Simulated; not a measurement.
# Si6Ag4Li6, PBE: a self-consistent calculation at fixed positions

Program: an electronic-structure code (development build), plane waves with its own PAW datasets. The cell is strained, with displaced atoms. It was generated, and needn't be a real material.

## Input

Lengths are in Å, energies in eV and positions fractional. Keys for the starting density, mixing and convergence are left out.

```yaml
crystal:
  lattice:
    - [6.101016, -0.058206, 0.062629]
    - [-0.058206, 6.105731, 0.019827]
    - [0.063756, 0.020184, 6.250719]
  atoms:
    - { symbol: Si, position: [0.290946, 0.285667, 0.239167] }
    - { symbol: Si, position: [0.213394, 0.242496, 0.736726] }
    - { symbol: Si, position: [0.754088, 0.78102, 0.723719] }
    - { symbol: Si, position: [0.761159, 0.726009, 0.23181] }
    - { symbol: Ag, position: [0.022965, 0.99901, 0.972201] }
    - { symbol: Ag, position: [0.509651, 0.975628, 0.495089] }
    - { symbol: Ag, position: [0.498823, 0.447118, 0.003323] }
    - { symbol: Ag, position: [0.976243, 0.502563, 0.494943] }
    - { symbol: Li, position: [0.976986, 0.992669, 0.49856] }
    - { symbol: Li, position: [0.524384, 0.977633, 0.032482] }
    - { symbol: Li, position: [0.53921, 0.49828, 0.508905] }
    - { symbol: Li, position: [0.011256, 0.471029, 0.023944] }
    - { symbol: Si, position: [0.206965, 0.717775, 0.259349] }
    - { symbol: Si, position: [0.762587, 0.259841, 0.767046] }
    - { symbol: Li, position: [0.766188, 0.269162, 0.249683] }
    - { symbol: Li, position: [0.226595, 0.713446, 0.75245] }
kpoints:
  mp_grid: { grid: [3, 3, 3], shift: [0.0, 0.0, 0.0] }
magnetization:
  spin_polarized: false
scf:
  occupations: { method: fermi_dirac }
  lower_state_search: "off"
hamiltonian:
  pseudopotentials: { kind: paw }
  xc: pbe
basis:
  ecutwfc: 420
```

## Result

- Free energy: -35403.7823 eV per cell, -2212.7364 eV per atom (its zero depends on the PAW datasets)
- Energy extrapolated to zero smearing: -35403.7214 eV per cell
- Valence electrons: 118
- k-points at the start of the run: 14
- Spin: not polarised

Electrons near each atom are the smooth valence density's integral over a sphere (radii in Å: Si 1.40, Ag 1.40, Li 1.40). The spheres may overlap, only waves up to 11 Å⁻¹ are summed, and the values aren't ionic charges.

| Atom | Electrons |
|---|---|
| Si 1 | 3.54 |
| Si 2 | 3.31 |
| Si 3 | 3.33 |
| Si 4 | 3.29 |
| Ag 5 | 18.31 |
| Ag 6 | 18.19 |
| Ag 7 | 18.45 |
| Ag 8 | 18.44 |
| Li 9 | 3.06 |
| Li 10 | 2.89 |
| Li 11 | 3.02 |
| Li 12 | 3.17 |
| Si 13 | 3.32 |
| Si 14 | 3.34 |
| Li 15 | 2.97 |
| Li 16 | 2.83 |

Long-wave Fourier components of the smooth valence density, as its integral over the cell times exp(-iG·r), in electrons:

| h k l | d, Å | Re | Im |
|---|---|---|---|
| 0 0 1 | 6.250 | -0.34 | 0.71 |
| 0 1 0 | 6.105 | -1.28 | -2.71 |
| 1 0 0 | 6.099 | 1.59 | 2.45 |
| 1 0 1 | 4.411 | 0.37 | -2.42 |
| 0 1 1 | 4.382 | 0.55 | -3.98 |
| 1 -1 0 | 4.357 | -0.55 | -5.39 |
| 0 1 -1 | 4.352 | 0.68 | -12.3 |
| 1 0 -1 | 4.321 | -1.01 | -9.58 |
| 1 1 0 | 4.274 | -0.83 | 0.92 |
| 1 -1 1 | 3.591 | 45.8 | -2.11 |
| 1 1 1 | 3.560 | 47.8 | 9.64 |
| 1 -1 -1 | 3.558 | 47.2 | -9.69 |
| 1 1 -1 | 3.497 | 45.8 | 1.92 |
| 0 0 2 | 3.125 | 47.5 | 3.34 |

This state isn't known to be the ground state.
